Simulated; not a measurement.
# Ba3HgBi3Li4, r2SCAN: a self-consistent calculation at fixed positions

Program: an electronic-structure code (development build), plane waves with its own PAW datasets. The cell is a crystal's, with a point defect. It was generated, and needn't be a real material.

## Input

Lengths are in Å, energies in eV and positions fractional. Keys for the starting density, mixing and convergence are left out.

```yaml
crystal:
  lattice:
    - [0.025045, 7.216238, -0.047398]
    - [4.702652, 0.016421, 0.070411]
    - [2.246758, 3.668009, -8.101935]
  atoms:
    - { symbol: Ba, position: [0.998494, 0.010403, 0.00937] }
    - { symbol: Ba, position: [0.655308, 0.134895, 0.716776] }
    - { symbol: Ba, position: [0.351905, 0.80828, 0.259269] }
    - { symbol: Hg, position: [0.650385, 0.481033, 0.994216] }
    - { symbol: Bi, position: [0.325106, 0.444872, 0.016691] }
    - { symbol: Bi, position: [0.225981, 0.23086, 0.583519] }
    - { symbol: Bi, position: [0.799301, 0.7827, 0.428533] }
    - { symbol: Li, position: [0.607535, 0.308418, 0.329525] }
    - { symbol: Li, position: [0.015279, 0.319322, 0.361079] }
    - { symbol: Li, position: [0.359317, 0.608295, 0.654051] }
    - { symbol: Li, position: [0.002811, 0.696179, 0.633324] }
kpoints:
  mp_grid: { grid: [3, 4, 3], shift: [0.0, 0.5, 0.5] }
magnetization:
  spin_polarized: false
scf:
  occupations: { method: fermi_dirac }
  lower_state_search: "off"
hamiltonian:
  pseudopotentials: { kind: paw }
  xc: r2scan
basis:
  ecutwfc: 500
```

## Result

- Free energy: -69779.4199 eV per cell, -6343.5836 eV per atom (its zero depends on the PAW datasets)
- Energy extrapolated to zero smearing: -69779.3651 eV per cell
- Valence electrons: 107
- k-points at the start of the run: 18
- Spin: not polarised

Electrons near each atom are the smooth valence density's integral over a sphere (radii in Å: Ba 1.40, Hg 1.40, Bi 1.40, Li 1.40). The spheres may overlap, only waves up to 11 Å⁻¹ are summed, and the values aren't ionic charges.

| Atom | Electrons |
|---|---|
| Ba 1 | 7.42 |
| Ba 2 | 7.45 |
| Ba 3 | 7.48 |
| Hg 4 | 19.04 |
| Bi 5 | 13.44 |
| Bi 6 | 13.15 |
| Bi 7 | 13.12 |
| Li 8 | 2.68 |
| Li 9 | 2.80 |
| Li 10 | 2.89 |
| Li 11 | 2.79 |

Long-wave Fourier components of the smooth valence density, as its integral over the cell times exp(-iG·r), in electrons:

| h k l | d, Å | Re | Im |
|---|---|---|---|
| 0 0 1 | 8.110 | 7.77 | -0.70 |
| 1 0 1 | 6.625 | -13.7 | 2.47 |
| 1 0 0 | 6.561 | -10.1 | 2.11 |
| 0 1 0 | 4.551 | -15.3 | -5.79 |
| 0 1 1 | 4.480 | -8.66 | -4.62 |
| 1 0 2 | 4.354 | -19.0 | 6.17 |
| 1 0 -1 | 4.300 | -15.1 | 3.11 |
| 0 0 2 | 4.055 | 29.8 | -4.33 |
| 1 1 1 | 3.952 | 25.3 | -7.48 |
| 1 -1 0 | 3.926 | 28.1 | -4.51 |
| 2 0 1 | 3.608 | 17.3 | -9.62 |
| 0 1 -1 | 3.600 | -30.3 | -5.56 |
| 1 -1 1 | 3.578 | 4.62 | -5.03 |
| 1 1 0 | 3.578 | 3.43 | 2.94 |

This state isn't known to be the ground state.
